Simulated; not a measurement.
# Eu6CuSb2, r2SCAN: a self-consistent calculation at fixed positions

Program: an electronic-structure code (development build), plane waves with its own PAW datasets. The cell is a known structure type with other elements put in, at an estimated volume. It was generated, and needn't be a real material.

## Input

Lengths are in Å, energies in eV and positions fractional. Keys for the starting density, mixing and convergence are left out.

```yaml
crystal:
  lattice:
    - [4.21542992, 7.30133686, 0.0]
    - [-4.21542992, 7.30133686, 0.0]
    - [0.0, 0.0, 4.52939594]
  atoms:
    - { symbol: Eu, position: [0.2407, 0.7593, 0.0], spin: 7.0 }
    - { symbol: Eu, position: [0.7593, 0.0, 0.0], spin: 7.0 }
    - { symbol: Eu, position: [0.0, 0.2407, 0.0], spin: 7.0 }
    - { symbol: Cu, position: [0.0, 0.0, 0.5], spin: 1.0 }
    - { symbol: Eu, position: [0.6041, 0.3959, 0.5], spin: 7.0 }
    - { symbol: Eu, position: [0.3959, 0.0, 0.5], spin: 7.0 }
    - { symbol: Eu, position: [0.0, 0.6041, 0.5], spin: 7.0 }
    - { symbol: Sb, position: [0.3333, 0.3334, 0.0] }
    - { symbol: Sb, position: [0.6667, 0.6666, 0.0] }
kpoints:
  mp_grid: { grid: [3, 3, 4], shift: [0.0, 0.0, 0.5] }
magnetization:
  spin_polarized: true
scf:
  occupations: { method: fermi_dirac, width: 0.0548 }
hamiltonian:
  pseudopotentials: { kind: paw }
  xc: r2scan
basis:
  ecutwfc: 500
```

## Result

- Free energy: -72317.0441 eV per cell, -8035.2271 eV per atom (its zero depends on the PAW datasets)
- Energy extrapolated to zero smearing: -72316.9825 eV per cell
- Valence electrons: 151
- k-points at the start of the run: 8
- Spin: collinear
- Total spin moment of the cell: about 45.9 μB

Electrons near each atom are the smooth valence density's integral over a sphere (radii in Å: Eu 1.40, Cu 1.40, Sb 1.40). The spheres may overlap, only waves up to 11 Å⁻¹ are summed, and the values aren't ionic charges. The spin moments are the program's own, from other spheres that don't overlap.

| Atom | Electrons | Spin moment, μB |
|---|---|---|
| Eu 1 | 14.87 | 7.00 |
| Eu 2 | 14.87 | 7.00 |
| Eu 3 | 14.87 | 7.00 |
| Cu 4 | 18.46 | 0.16 |
| Eu 5 | 14.78 | 7.04 |
| Eu 6 | 14.78 | 7.04 |
| Eu 7 | 14.78 | 7.04 |
| Sb 8 | 13.24 | -0.10 |
| Sb 9 | 13.24 | -0.10 |

Long-wave Fourier components of the smooth valence density, as its integral over the cell times exp(-iG·r), in electrons:

| h k l | d, Å | Re | Im |
|---|---|---|---|
| 0 1 0 | 7.301 | 12.5 | 0.00 |
| 1 0 0 | 7.301 | 12.5 | 0.00 |
| 1 1 0 | 7.301 | 12.5 | 0.00 |
| 0 0 1 | 4.529 | 6.65 | 0.00 |
| 1 2 0 | 4.215 | 12.0 | -3.73 |
| 1 -1 0 | 4.215 | 12.0 | -3.73 |
| 2 1 0 | 4.215 | 12.0 | 3.73 |
| 0 1 1 | 3.849 | -6.92 | 0.00 |
| 0 1 -1 | 3.849 | -6.92 | 0.00 |
| 1 0 1 | 3.849 | -6.91 | 0.00 |
| 1 0 -1 | 3.849 | -6.91 | 0.00 |
| 1 1 1 | 3.849 | -6.91 | 0.00 |
| 1 1 -1 | 3.849 | -6.91 | 0.00 |
| 0 2 0 | 3.651 | 11.4 | 0.00 |

This state isn't known to be the ground state.
